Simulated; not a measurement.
# Sn2ErPt4, a composed functional: a self-consistent calculation at fixed positions

Program: an electronic-structure code (development build), plane waves with its own PAW datasets. The cell is a crystal's, with a point defect. It was generated, and needn't be a real material.

## Input

Lengths are in Å, energies in eV and positions fractional. Keys for the starting density, mixing and convergence are left out.

```yaml
crystal:
  lattice:
    - [2.36054, 3.980069, -0.127489]
    - [-2.303633, 3.947213, -0.103162]
    - [-0.048345, -0.264645, 9.218128]
  atoms:
    - { symbol: Sn, position: [0.024975, 0.966145, 0.010239] }
    - { symbol: Sn, position: [0.014366, 0.974858, 0.520391] }
    - { symbol: Er, position: [0.710849, 0.566478, 0.723147] }
    - { symbol: Pt, position: [0.295877, 0.398477, 0.601885] }
    - { symbol: Pt, position: [0.634156, 0.65111, 0.057609] }
    - { symbol: Pt, position: [0.292173, 0.338309, 0.895241] }
    - { symbol: Pt, position: [0.681346, 0.640938, 0.396843] }
kpoints:
  mp_grid: { grid: [5, 5, 2], shift: [0.0, 0.5, 0.0] }
magnetization:
  spin_polarized: false
scf:
  occupations: { method: fermi_dirac, width: 0.0204 }
  lower_state_search: "off"
hamiltonian:
  pseudopotentials: { kind: paw }
  xc: { exchange: { pbe: 0.19, slater: 0.81 }, correlation: pbe }
basis:
  ecutwfc: 420
```

## Result

- Free energy: -72457.0358 eV per cell, -10351.0051 eV per atom (its zero depends on the PAW datasets)
- Energy extrapolated to zero smearing: -72456.9997 eV per cell
- Valence electrons: 122
- k-points at the start of the run: 26
- Spin: not polarised

Electrons near each atom are the smooth valence density's integral over a sphere (radii in Å: Sn 1.40, Er 1.40, Pt 1.40). The spheres may overlap, only waves up to 11 Å⁻¹ are summed, and the values aren't ionic charges.

| Atom | Electrons |
|---|---|
| Sn 1 | 12.30 |
| Sn 2 | 12.35 |
| Er 3 | 20.19 |
| Pt 4 | 17.12 |
| Pt 5 | 16.87 |
| Pt 6 | 16.89 |
| Pt 7 | 16.68 |

Long-wave Fourier components of the smooth valence density, as its integral over the cell times exp(-iG·r), in electrons:

| h k l | d, Å | Re | Im |
|---|---|---|---|
| 0 0 1 | 9.206 | -1.26 | 25.6 |
| 0 0 2 | 4.603 | 26.4 | -5.58 |
| 1 0 0 | 4.043 | -6.27 | 10.3 |
| 0 1 0 | 3.994 | -30.2 | 12.4 |
| 1 1 0 | 3.958 | -5.59 | -18.1 |
| 1 0 -1 | 3.754 | -12.5 | -2.39 |
| 1 1 -1 | 3.715 | 7.32 | 3.53 |
| 0 1 -1 | 3.692 | -9.22 | 15.7 |
| 1 0 1 | 3.651 | 6.66 | -4.80 |
| 0 1 1 | 3.637 | 18.8 | -18.1 |
| 1 1 1 | 3.563 | -8.99 | -7.61 |
| 1 0 -2 | 3.096 | 10.7 | -10.9 |
| 1 1 -2 | 3.091 | 12.5 | 17.9 |
| 0 0 3 | 3.069 | 16.2 | -10.8 |

This state isn't known to be the ground state.
